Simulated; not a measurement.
# Te6Ta3, PBE: a self-consistent calculation at fixed positions

Program: an electronic-structure code (development build), plane waves with its own PAW datasets. The cell is strained, with displaced atoms. It was generated, and needn't be a real material.

## Input

Lengths are in Å, energies in eV and positions fractional. Keys for the starting density, mixing and convergence are left out.

```yaml
crystal:
  lattice:
    - [-0.083333, 3.604648, -0.055522]
    - [3.077602, -1.975626, 6.701684]
    - [6.312429, -0.04707, -6.645855]
  atoms:
    - { symbol: Te, position: [0.005531, 0.986876, 0.701694] }
    - { symbol: Te, position: [0.005088, 0.99812, 0.306544] }
    - { symbol: Ta, position: [0.648369, 0.279278, 0.29283] }
    - { symbol: Ta, position: [0.417126, 0.732358, 0.698637] }
    - { symbol: Te, position: [0.303839, 0.603775, 0.375522] }
    - { symbol: Te, position: [0.732447, 0.405528, 0.644021] }
    - { symbol: Ta, position: [0.978004, 0.998816, 0.013429] }
    - { symbol: Te, position: [0.636438, 0.277257, 0.002882] }
    - { symbol: Te, position: [0.379909, 0.720502, 0.99313] }
kpoints:
  mp_grid: { grid: [5, 3, 2], shift: [0.5, 0.0, 0.5] }
magnetization:
  spin_polarized: false
scf:
  occupations: { method: fermi_dirac }
  lower_state_search: "off"
hamiltonian:
  pseudopotentials: { kind: paw }
  xc: pbe
basis:
  ecutwfc: 420
```

## Result

- Free energy: -71677.9021 eV per cell, -7964.2113 eV per atom (its zero depends on the PAW datasets)
- Energy extrapolated to zero smearing: -71677.8380 eV per cell
- Valence electrons: 135
- k-points at the start of the run: 15
- Spin: not polarised

Electrons near each atom are the smooth valence density's integral over a sphere (radii in Å: Te 1.40, Ta 1.40). The spheres may overlap, only waves up to 11 Å⁻¹ are summed, and the values aren't ionic charges.

| Atom | Electrons |
|---|---|
| Te 1 | 14.40 |
| Te 2 | 14.26 |
| Ta 3 | 11.19 |
| Ta 4 | 11.38 |
| Te 5 | 14.21 |
| Te 6 | 14.12 |
| Ta 7 | 11.45 |
| Te 8 | 14.30 |
| Te 9 | 14.35 |

Long-wave Fourier components of the smooth valence density, as the integral over the cell of the density times exp(-iG·r), in electrons:

| h k l | d, Å | Re | Im |
|---|---|---|---|
| 0 0 1 | 8.495 | 5.23 | 0.63 |
| 0 1 0 | 6.790 | 8.11 | 2.16 |
| 0 1 -1 | 6.662 | 23.7 | -0.82 |
| 0 1 1 | 4.537 | 2.51 | -3.04 |
| 0 1 -2 | 4.425 | -4.91 | 1.96 |
| 0 0 2 | 4.247 | -3.84 | -0.45 |
| 0 2 -1 | 3.662 | -7.34 | 0.17 |
| 1 -1 0 | 3.529 | -0.17 | 2.25 |
| 1 0 0 | 3.434 | -1.79 | 3.99 |
| 0 2 0 | 3.395 | 0.98 | 2.42 |
| 1 -1 1 | 3.341 | -1.20 | 0.06 |
| 0 2 -2 | 3.331 | -35.3 | -3.98 |
| 1 0 -1 | 3.329 | -2.03 | 3.17 |
| 1 -1 -1 | 3.182 | -6.48 | 0.27 |

This state isn't known to be the ground state.
